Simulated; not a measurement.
# Ni4Sb4S4, PBE: a self-consistent calculation at fixed positions

Program: an electronic-structure code (development build), plane waves with its own PAW datasets. The cell matches entry 5910017 of the Crystallography Open Database, at 1.014 times its volume per atom.

## Input

Lengths are in Å, energies in eV and positions fractional. Keys for the starting density, mixing and convergence are left out.

```yaml
crystal:
  lattice:
    - [5.93711, 0.0, 0.0]
    - [0.0, 5.93711, 0.0]
    - [0.0, 0.0, 5.93711]
  atoms:
    - { symbol: Ni, position: [0.976, 0.976, 0.976] }
    - { symbol: Ni, position: [0.524, 0.024, 0.476] }
    - { symbol: Ni, position: [0.476, 0.524, 0.024] }
    - { symbol: Ni, position: [0.024, 0.476, 0.524] }
    - { symbol: Sb, position: [0.375, 0.125, 0.875] }
    - { symbol: Sb, position: [0.125, 0.875, 0.375] }
    - { symbol: Sb, position: [0.875, 0.375, 0.125] }
    - { symbol: Sb, position: [0.625, 0.625, 0.625] }
    - { symbol: S, position: [0.39, 0.39, 0.39] }
    - { symbol: S, position: [0.11, 0.61, 0.89] }
    - { symbol: S, position: [0.89, 0.11, 0.61] }
    - { symbol: S, position: [0.61, 0.89, 0.11] }
kpoints:
  mp_grid: { grid: [3, 3, 3], shift: [0.5, 0.5, 0.5] }
magnetization:
  spin_polarized: false
scf:
  occupations: { method: fermi_dirac }
  lower_state_search: "off"
hamiltonian:
  pseudopotentials: { kind: paw }
  xc: pbe
basis:
  ecutwfc: 420
```

## Result

- Free energy: -52908.6624 eV per cell, -4409.0552 eV per atom (its zero depends on the PAW datasets)
- Energy extrapolated to zero smearing: -52908.5394 eV per cell
- Valence electrons: 156
- k-points at the start of the run: 4
- Spin: not polarised

Electrons near each atom are the smooth valence density's integral over a sphere (radii in Å: Ni 1.38, Sb 1.40, S 1.32). The spheres may overlap, only waves up to 11 Å⁻¹ are summed, and the values aren't ionic charges.

| Atom | Electrons |
|---|---|
| Ni 1 | 17.84 |
| Ni 2 | 17.84 |
| Ni 3 | 17.84 |
| Ni 4 | 17.84 |
| Sb 5 | 13.19 |
| Sb 6 | 13.19 |
| Sb 7 | 13.19 |
| Sb 8 | 13.19 |
| S 9 | 5.46 |
| S 10 | 5.46 |
| S 11 | 5.46 |
| S 12 | 5.46 |

Long-wave Fourier components of the smooth valence density, as its integral over the cell times exp(-iG·r), in electrons:

| h k l | d, Å | Re | Im |
|---|---|---|---|
| 0 1 1 | 4.198 | 0.00 | -5.31 |
| 0 1 -1 | 4.198 | 0.00 | -5.31 |
| 1 0 1 | 4.198 | 0.00 | -5.31 |
| 1 0 -1 | 4.198 | 0.00 | 5.31 |
| 1 1 0 | 4.198 | 0.00 | -5.31 |
| 1 -1 0 | 4.198 | 0.00 | -5.31 |
| 1 1 1 | 3.428 | 36.3 | -10.8 |
| 1 1 -1 | 3.428 | 36.3 | 10.8 |
| 1 -1 1 | 3.428 | 36.3 | 10.8 |
| 1 -1 -1 | 3.428 | 36.3 | -10.8 |
| 0 0 2 | 2.969 | 53.8 | 0.00 |
| 0 2 0 | 2.969 | 53.8 | 0.00 |
| 2 0 0 | 2.969 | 53.8 | 0.00 |
| 0 1 2 | 2.655 | 0.00 | 31.0 |

This state isn't known to be the ground state.
